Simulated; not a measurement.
# Sb2Cs2S4, a composed functional: a self-consistent calculation at fixed positions

Program: an electronic-structure code (development build), plane waves with its own PAW datasets. The cell is a known structure type with other elements put in, at an estimated volume. It was generated, and needn't be a real material.

## Input

Lengths are in Å, energies in eV and positions fractional. Keys for the starting density, mixing and convergence are left out.

```yaml
crystal:
  lattice:
    - [3.808906, 6.264595, 0.0]
    - [3.808906, -6.264595, 0.0]
    - [2.366229, 0.0, -5.574479]
  atoms:
    - { symbol: Sb, position: [0.9967, 0.0033, 0.75] }
    - { symbol: Sb, position: [0.0033, 0.9967, 0.25] }
    - { symbol: Cs, position: [0.3547, 0.6453, 0.75] }
    - { symbol: Cs, position: [0.6453, 0.3547, 0.25] }
    - { symbol: S, position: [0.28, 0.08, 0.908] }
    - { symbol: S, position: [0.92, 0.72, 0.592] }
    - { symbol: S, position: [0.72, 0.92, 0.092] }
    - { symbol: S, position: [0.08, 0.28, 0.408] }
kpoints:
  mp_grid: { grid: [3, 3, 3], shift: [0.5, 0.5, 0.0] }
magnetization:
  spin_polarized: false
scf:
  occupations: { method: fermi_dirac, width: 0.0425 }
  lower_state_search: "off"
hamiltonian:
  pseudopotentials: { kind: paw }
  xc:
    exchange: { pbe: { weight: 1.0, kappa: 0.786, mu: 0.1303 } }
    correlation: lyp
basis:
  ecutwfc: 420
```

## Result

- Free energy: -27495.1241 eV per cell, -3436.8905 eV per atom (its zero depends on the PAW datasets)
- Energy extrapolated to zero smearing: -27495.1236 eV per cell
- Valence electrons: 72
- k-points at the start of the run: 10
- Spin: not polarised

Electrons near each atom are the smooth valence density's integral over a sphere (radii in Å: Sb 1.40, Cs 1.40, S 1.32). The spheres may overlap, only waves up to 11 Å⁻¹ are summed, and the values aren't ionic charges.

| Atom | Electrons |
|---|---|
| Sb 1 | 13.59 |
| Sb 2 | 13.59 |
| Cs 3 | 6.67 |
| Cs 4 | 6.67 |
| S 5 | 5.52 |
| S 6 | 5.52 |
| S 7 | 5.52 |
| S 8 | 5.52 |

Long-wave Fourier components of the smooth valence density, as the integral over the cell of the density times exp(-iG·r), in electrons:

| h k l | d, Å | Re | Im |
|---|---|---|---|
| 1 -1 0 | 6.265 | 28.5 | 0.00 |
| 0 1 0 | 6.119 | 24.4 | 0.00 |
| 1 0 0 | 6.119 | 24.4 | 0.00 |
| 0 1 1 | 5.071 | -2.95 | 0.00 |
| 1 0 1 | 5.071 | 2.95 | 0.00 |
| 1 -1 1 | 4.165 | -1.92 | 0.00 |
| 1 -1 -1 | 4.165 | 1.92 | 0.00 |
| 1 -2 0 | 3.588 | 25.7 | 0.00 |
| 2 -1 0 | 3.588 | 25.7 | 0.00 |
| 0 1 -1 | 3.561 | 13.9 | 0.00 |
| 1 0 -1 | 3.561 | -13.9 | 0.00 |
| 1 1 0 | 3.506 | 19.1 | 0.00 |
| 1 -2 -1 | 3.336 | 4.60 | 0.00 |
| 2 -1 1 | 3.336 | -4.60 | 0.00 |

This state isn't known to be the ground state.
